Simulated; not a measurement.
# Si2LiH, PBE: a self-consistent calculation at fixed positions

Program: an electronic-structure code (development build), plane waves with its own PAW datasets. The cell is a known structure type with other elements put in, then strained and with its atoms displaced. It was generated, and needn't be a real material.

## Input

Lengths are in Å, energies in eV and positions fractional. Keys for the starting density, mixing and convergence are left out.

```yaml
crystal:
  lattice:
    - [0.016355, 2.795529, 2.937766]
    - [2.825433, 0.092225, 2.861896]
    - [2.974822, 2.869049, -0.057164]
  atoms:
    - { symbol: Si, position: [0.257918, 0.23752, 0.203946] }
    - { symbol: Si, position: [0.775421, 0.734722, 0.700211] }
    - { symbol: Li, position: [0.474169, 0.502703, 0.508965] }
    - { symbol: H, position: [0.030357, 0.002886, 0.011442] }
kpoints:
  mp_grid: { grid: [6, 6, 5], shift: [0.0, 0.5, 0.5] }
magnetization:
  spin_polarized: false
scf:
  occupations: { method: cold, width: 0.0203 }
  lower_state_search: "off"
hamiltonian:
  pseudopotentials: { kind: paw }
  xc: pbe
basis:
  ecutwfc: 420
```

## Result

- Free energy: -1489.8036 eV per cell, -372.4509 eV per atom (its zero depends on the PAW datasets)
- Energy extrapolated to zero smearing: -1489.8037 eV per cell
- Valence electrons: 12
- k-points at the start of the run: 90
- Spin: not polarised

Electrons near each atom are the smooth valence density's integral over a sphere (radii in Å: Si 1.40, Li 1.40, H 0.66). The spheres may overlap, only waves up to 11 Å⁻¹ are summed, and the values aren't ionic charges.

| Atom | Electrons |
|---|---|
| Si 1 | 3.12 |
| Si 2 | 3.12 |
| Li 3 | 3.54 |
| H 4 | 0.52 |

Long-wave Fourier components of the smooth valence density, as its integral over the cell times exp(-iG·r), in electrons:

| h k l | d, Å | Re | Im |
|---|---|---|---|
| 0 0 1 | 3.417 | -1.38 | 0.10 |
| 1 1 1 | 3.332 | -1.45 | -0.36 |
| 1 0 0 | 3.299 | -1.14 | -0.49 |
| 0 1 0 | 3.188 | -1.30 | 0.03 |
| 1 1 0 | 2.926 | 0.56 | 0.18 |
| 0 1 1 | 2.886 | 0.80 | -0.93 |
| 1 0 1 | 2.783 | 0.84 | -0.29 |
| 1 0 -1 | 2.104 | 2.07 | 0.20 |
| 1 1 2 | 2.064 | 1.96 | -0.05 |
| 2 1 1 | 2.025 | 1.81 | 0.18 |
| 1 2 1 | 2.009 | 1.87 | -0.01 |
| 0 1 -1 | 2.008 | 1.87 | 0.07 |
| 1 -1 0 | 1.947 | 1.69 | 0.21 |
| 0 1 2 | 1.787 | -1.06 | 0.10 |

This state isn't known to be the ground state.
